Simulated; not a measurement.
# Sb2Ga2Cl8Ba2Zr2F12, a composed functional: a self-consistent calculation at fixed positions

Program: an electronic-structure code (development build), plane waves with its own PAW datasets. The cell is a stack of two films. It was generated, and needn't be a real material.

## Input

Lengths are in Å, energies in eV and positions fractional. Keys for the starting density, mixing and convergence are left out.

```yaml
crystal:
  lattice:
    - [6.104084, -0.011022, -0.024008]
    - [0.009833, -5.515968, -0.015573]
    - [-0.066051, 0.048024, 17.669755]
  atoms:
    - { symbol: Sb, position: [0.094915, 0.015333, 0.312137] }
    - { symbol: Sb, position: [0.105068, 0.009667, 0.035543] }
    - { symbol: Ga, position: [0.603025, 0.005528, 0.173593] }
    - { symbol: Ga, position: [0.102872, 0.498404, 0.453921] }
    - { symbol: Cl, position: [0.380515, 0.244133, 0.243304] }
    - { symbol: Cl, position: [0.86453, 0.276856, 0.383728] }
    - { symbol: Cl, position: [0.835247, 0.779306, 0.244448] }
    - { symbol: Cl, position: [0.338827, 0.739523, 0.381398] }
    - { symbol: Cl, position: [0.831195, 0.244389, 0.105212] }
    - { symbol: Cl, position: [0.329761, 0.274245, 0.523574] }
    - { symbol: Cl, position: [0.372172, 0.776168, 0.10756] }
    - { symbol: Cl, position: [0.883928, 0.737325, 0.527068] }
    - { symbol: Ba, position: [0.052843, 0.515393, 0.68365] }
    - { symbol: Ba, position: [0.363002, 0.389911, 0.884582] }
    - { symbol: Zr, position: [0.869477, 0.956565, 0.886424] }
    - { symbol: Zr, position: [0.560992, 0.968818, 0.679726] }
    - { symbol: F, position: [0.301279, 0.810207, 0.609821] }
    - { symbol: F, position: [0.820161, 0.810378, 0.755827] }
    - { symbol: F, position: [0.119129, 0.105401, 0.956402] }
    - { symbol: F, position: [0.624858, 0.118152, 0.809672] }
    - { symbol: F, position: [0.417938, 0.70833, 0.75355] }
    - { symbol: F, position: [0.696162, 0.719624, 0.614478] }
    - { symbol: F, position: [0.751002, 0.201625, 0.649532] }
    - { symbol: F, position: [0.357744, 0.202694, 0.713879] }
    - { symbol: F, position: [0.008281, 0.197971, 0.812523] }
    - { symbol: F, position: [0.733754, 0.204657, 0.955824] }
    - { symbol: F, position: [0.656209, 0.72176, 0.91879] }
    - { symbol: F, position: [0.077037, 0.713671, 0.853546] }
kpoints:
  mp_grid: { grid: [3, 3, 1], shift: [0.5, 0.5, 0.5] }
magnetization:
  spin_polarized: false
scf:
  occupations: { method: gaussian, width: 0.0228 }
  lower_state_search: "off"
hamiltonian:
  pseudopotentials: { kind: paw }
  xc:
    exchange: { pbe: { weight: 1.0, kappa: 1.259, mu: 0.2484 } }
    correlation: lda
total_charge: -1
basis:
  ecutwfc: 420
```

## Result

- Free energy: -60162.2001 eV per cell, -2148.6500 eV per atom (its zero depends on the PAW datasets)
- Energy extrapolated to zero smearing: -60162.1977 eV per cell
- Valence electrons: 241
- k-points at the start of the run: 5
- Spin: not polarised

Electrons near each atom are the smooth valence density's integral over a sphere (radii in Å: Sb 1.40, Ga 1.40, Cl 1.28, Ba 1.40, Zr 1.40, F 0.96). The spheres may overlap, only waves up to 11 Å⁻¹ are summed, and the values aren't ionic charges.

| Atom | Electrons |
|---|---|
| Sb 1 | 13.23 |
| Sb 2 | 15.15 |
| Ga 3 | 12.41 |
| Ga 4 | 12.23 |
| Cl 5 | 6.36 |
| Cl 6 | 6.38 |
| Cl 7 | 6.39 |
| Cl 8 | 6.33 |
| Cl 9 | 6.38 |
| Cl 10 | 6.29 |
| Cl 11 | 6.41 |
| Cl 12 | 6.40 |
| Ba 13 | 7.39 |
| Ba 14 | 7.38 |
| Zr 15 | 10.61 |
| Zr 16 | 10.74 |
| F 17 | 6.73 |
| F 18 | 6.78 |
| F 19 | 7.31 |
| F 20 | 6.79 |
| F 21 | 6.76 |
| F 22 | 6.85 |
| F 23 | 6.85 |
| F 24 | 6.84 |
| F 25 | 6.78 |
| F 26 | 6.78 |
| F 27 | 6.80 |
| F 28 | 6.82 |

Long-wave Fourier components of the smooth valence density, as its integral over the cell times exp(-iG·r), in electrons:

| h k l | d, Å | Re | Im |
|---|---|---|---|
| 0 0 1 | 17.669 | 10.0 | 33.0 |
| 0 0 2 | 8.835 | -16.5 | 6.72 |
| 1 0 0 | 6.104 | 17.0 | 0.96 |
| 0 0 3 | 5.890 | 6.59 | 4.20 |
| 1 0 -1 | 5.783 | 14.3 | 21.2 |
| 1 0 1 | 5.756 | -11.4 | 3.31 |
| 0 1 0 | 5.516 | 47.0 | 2.69 |
| 0 1 -1 | 5.274 | 40.5 | -5.15 |
| 0 1 1 | 5.257 | 25.0 | -17.6 |
| 1 0 -2 | 5.040 | 13.7 | -43.0 |
| 1 0 2 | 5.004 | 31.5 | 20.2 |
| 0 1 -2 | 4.691 | -25.3 | 6.23 |
| 0 1 2 | 4.667 | -10.2 | -13.5 |
| 0 0 4 | 4.417 | -11.0 | 13.4 |

This state isn't known to be the ground state.
